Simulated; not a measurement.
# AlPt, PBE: a self-consistent calculation at fixed positions

Program: an electronic-structure code (development build), plane waves with its own PAW datasets. The cell is a known structure type with other elements put in, at an estimated volume. It was generated, and needn't be a real material.

## Input

Lengths are in Å, energies in eV and positions fractional. Keys for the starting density, mixing and convergence are left out.

```yaml
crystal:
  lattice:
    - [2.763858, 0.0, 0.0]
    - [0.0, 2.763858, 0.0]
    - [0.0, 0.0, 3.314695]
  atoms:
    - { symbol: Al, position: [0.0, 0.0, 0.0] }
    - { symbol: Pt, position: [0.5, 0.5, 0.5] }
kpoints:
  mp_grid: { grid: [6, 6, 5], shift: [0.5, 0.5, 0.0] }
magnetization:
  spin_polarized: false
scf:
  occupations: { method: fermi_dirac, width: 0.0327 }
  lower_state_search: "off"
hamiltonian:
  pseudopotentials: { kind: paw }
  xc: pbe
basis:
  ecutwfc: 420
```

## Result

- Free energy: -13061.8648 eV per cell, -6530.9324 eV per atom (its zero depends on the PAW datasets)
- Energy extrapolated to zero smearing: -13061.8596 eV per cell
- Valence electrons: 21
- k-points at the start of the run: 18
- Spin: not polarised

Electrons near each atom are the smooth valence density's integral over a sphere (radii in Å: Al 1.40, Pt 1.40). The spheres may overlap, only waves up to 11 Å⁻¹ are summed, and the values aren't ionic charges.

| Atom | Electrons |
|---|---|
| Al 1 | 2.89 |
| Pt 2 | 17.51 |

Long-wave Fourier components of the smooth valence density, as the integral over the cell of the density times exp(-iG·r), in electrons:

| h k l | d, Å | Re | Im |
|---|---|---|---|
| 0 0 1 | 3.315 | -11.0 | 0.00 |
| 0 1 0 | 2.764 | -9.69 | 0.00 |
| 1 0 0 | 2.764 | -9.69 | 0.00 |
| 0 1 1 | 2.123 | 6.91 | 0.00 |
| 0 1 -1 | 2.123 | 6.91 | 0.00 |
| 1 0 1 | 2.123 | 6.91 | 0.00 |
| 1 0 -1 | 2.123 | 6.91 | 0.00 |
| 1 1 0 | 1.954 | 5.95 | 0.00 |
| 1 -1 0 | 1.954 | 5.95 | 0.00 |
| 1 1 1 | 1.683 | -4.64 | 0.00 |
| 1 1 -1 | 1.683 | -4.64 | 0.00 |
| 1 -1 1 | 1.683 | -4.64 | 0.00 |
| 1 -1 -1 | 1.683 | -4.64 | 0.00 |
| 0 0 2 | 1.657 | 4.05 | 0.00 |

This state isn't known to be the ground state.
